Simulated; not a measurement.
# Sm4Ni8Si8, LDA: a self-consistent calculation at fixed positions

Program: an electronic-structure code (development build), plane waves with its own PAW datasets. The cell is strained, with displaced atoms. It was generated, and needn't be a real material.

## Input

Lengths are in Å, energies in eV and positions fractional. Keys for the starting density, mixing and convergence are left out.

```yaml
crystal:
  lattice:
    - [2.104284, 6.185962, 4.851435]
    - [6.168394, -1.903295, 4.713032]
    - [2.015185, 1.930974, -4.650212]
  atoms:
    - { symbol: Sm, position: [0.991674, 0.993901, 0.995769] }
    - { symbol: Sm, position: [0.006445, 0.519209, 0.505857] }
    - { symbol: Sm, position: [0.486104, 0.266771, 0.747191] }
    - { symbol: Sm, position: [0.500664, 0.733819, 0.226561] }
    - { symbol: Ni, position: [0.356034, 0.450463, 0.306567] }
    - { symbol: Ni, position: [0.385002, 0.930933, 0.796298] }
    - { symbol: Ni, position: [0.89515, 0.16458, 0.562676] }
    - { symbol: Ni, position: [0.887384, 0.697337, 0.060095] }
    - { symbol: Ni, position: [0.11904, 0.299333, 0.920313] }
    - { symbol: Ni, position: [0.117625, 0.835079, 0.463815] }
    - { symbol: Ni, position: [0.636541, 0.055768, 0.191233] }
    - { symbol: Ni, position: [0.60732, 0.565218, 0.691504] }
    - { symbol: Si, position: [0.179556, 0.11639, 0.553473] }
    - { symbol: Si, position: [0.163096, 0.587485, 0.030198] }
    - { symbol: Si, position: [0.669783, 0.352623, 0.315896] }
    - { symbol: Si, position: [0.684258, 0.847816, 0.794836] }
    - { symbol: Si, position: [0.318802, 0.151426, 0.219611] }
    - { symbol: Si, position: [0.30929, 0.668036, 0.701492] }
    - { symbol: Si, position: [0.820094, 0.420405, 0.946554] }
    - { symbol: Si, position: [0.829157, 0.897631, 0.455164] }
kpoints:
  mp_grid: { grid: [3, 3, 4], shift: [0.5, 0.0, 0.0] }
magnetization:
  spin_polarized: false
scf:
  occupations: { method: fermi_dirac }
  lower_state_search: "off"
hamiltonian:
  pseudopotentials: { kind: paw }
  xc: lda
basis:
  ecutwfc: 420
```

## Result

- Free energy: -83248.8028 eV per cell, -4162.4401 eV per atom (its zero depends on the PAW datasets)
- Energy extrapolated to zero smearing: -83247.1478 eV per cell
- Valence electrons: 240
- k-points at the start of the run: 19
- Spin: not polarised

Electrons near each atom are the smooth valence density's integral over a sphere (radii in Å: Sm 1.40, Ni 1.38, Si 1.40). The spheres may overlap, only waves up to 11 Å⁻¹ are summed, and the values aren't ionic charges.

| Atom | Electrons |
|---|---|
| Sm 1 | 13.75 |
| Sm 2 | 13.77 |
| Sm 3 | 13.73 |
| Sm 4 | 13.72 |
| Ni 5 | 18.01 |
| Ni 6 | 17.96 |
| Ni 7 | 18.05 |
| Ni 8 | 18.25 |
| Ni 9 | 18.15 |
| Ni 10 | 18.10 |
| Ni 11 | 17.96 |
| Ni 12 | 18.12 |
| Si 13 | 3.97 |
| Si 14 | 3.85 |
| Si 15 | 3.56 |
| Si 16 | 3.66 |
| Si 17 | 3.51 |
| Si 18 | 3.82 |
| Si 19 | 3.58 |
| Si 20 | 3.86 |

Long-wave Fourier components of the smooth valence density, as its integral over the cell times exp(-iG·r), in electrons:

| h k l | d, Å | Re | Im |
|---|---|---|---|
| 1 0 0 | 7.556 | 4.41 | -3.82 |
| 0 1 0 | 7.145 | 3.07 | 5.21 |
| 1 1 0 | 6.417 | 4.18 | 3.94 |
| 0 0 1 | 5.164 | -1.41 | 6.27 |
| 0 1 -1 | 4.860 | -3.49 | -0.09 |
| 1 1 -1 | 4.705 | -81.8 | -0.74 |
| 1 -1 0 | 4.476 | 10.6 | 6.50 |
| 1 0 -1 | 4.337 | -6.23 | 4.53 |
| 1 0 1 | 4.193 | 2.16 | 5.02 |
| 2 1 0 | 3.952 | -3.20 | 6.08 |
| 2 0 0 | 3.778 | 41.2 | 1.07 |
| 1 2 0 | 3.773 | 29.7 | -0.55 |
| 0 1 1 | 3.731 | 27.4 | 1.73 |
| 1 -1 1 | 3.663 | 30.2 | 3.83 |

This state isn't known to be the ground state.
